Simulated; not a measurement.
# Pd3ScB, a composed functional: a self-consistent calculation at fixed positions

Program: an electronic-structure code (development build), plane waves with its own PAW datasets. The cell is a known structure type with other elements put in, at an estimated volume. It was generated, and needn't be a real material.

## Input

Lengths are in Å, energies in eV and positions fractional. Keys for the starting density, mixing and convergence are left out.

```yaml
crystal:
  lattice:
    - [4.05263, 0.0, 0.0]
    - [0.0, 4.05263, 0.0]
    - [0.0, 0.0, 4.05263]
  atoms:
    - { symbol: Pd, position: [0.0, 0.5, 0.5] }
    - { symbol: Pd, position: [0.5, 0.0, 0.5] }
    - { symbol: Pd, position: [0.5, 0.5, 0.0] }
    - { symbol: Sc, position: [0.0, 0.0, 0.0] }
    - { symbol: B, position: [0.5, 0.5, 0.5] }
kpoints:
  mp_grid: { grid: [3, 3, 3], shift: [0, 0, 0] }
magnetization:
  spin_polarized: false
scf:
  occupations: { method: fermi_dirac }
hamiltonian:
  pseudopotentials: { kind: paw }
  xc:
    exchange: pbe
    correlation: pbe
    exx: { coeff: 0.121, omega: 0.147 }
basis:
  ecutwfc: 420
```

## Result

The hybrid ran on the mesh above. Its free energy and density were then corrected to a 5×5×5 mesh, by adding the change that a PBE run showed between the two meshes.

- Free energy: -23216.3430 eV per cell, -4643.2686 eV per atom (its zero depends on the PAW datasets)
- Valence electrons: 68
- k-points at the start of the run: 4
- Spin: not polarised

Electrons near each atom are the smooth valence density's integral over a sphere (radii in Å: Pd 1.40, Sc 1.40, B 1.15). The spheres may overlap, only waves up to 11 Å⁻¹ are summed, and the values aren't ionic charges.

| Atom | Electrons |
|---|---|
| Pd 1 | 17.81 |
| Pd 2 | 17.81 |
| Pd 3 | 17.81 |
| Sc 4 | 9.52 |
| B 5 | 3.68 |

Long-wave Fourier components of the smooth valence density, as its integral over the cell times exp(-iG·r), in electrons:

| h k l | d, Å | Re | Im |
|---|---|---|---|
| 0 0 1 | 4.053 | -8.22 | 0.00 |
| 0 1 0 | 4.053 | -8.22 | 0.00 |
| 1 0 0 | 4.053 | -8.22 | 0.00 |
| 0 1 1 | 2.866 | -4.02 | 0.00 |
| 0 1 -1 | 2.866 | -4.02 | 0.00 |
| 1 0 1 | 2.866 | -4.02 | 0.00 |
| 1 0 -1 | 2.866 | -4.02 | 0.00 |
| 1 1 0 | 2.866 | -4.02 | 0.00 |
| 1 -1 0 | 2.866 | -4.02 | 0.00 |
| 1 1 1 | 2.340 | 31.3 | 0.00 |
| 1 1 -1 | 2.340 | 31.3 | 0.00 |
| 1 -1 1 | 2.340 | 31.3 | 0.00 |
| 1 -1 -1 | 2.340 | 31.3 | 0.00 |
| 0 0 2 | 2.026 | 27.2 | 0.00 |

This state isn't known to be the ground state.
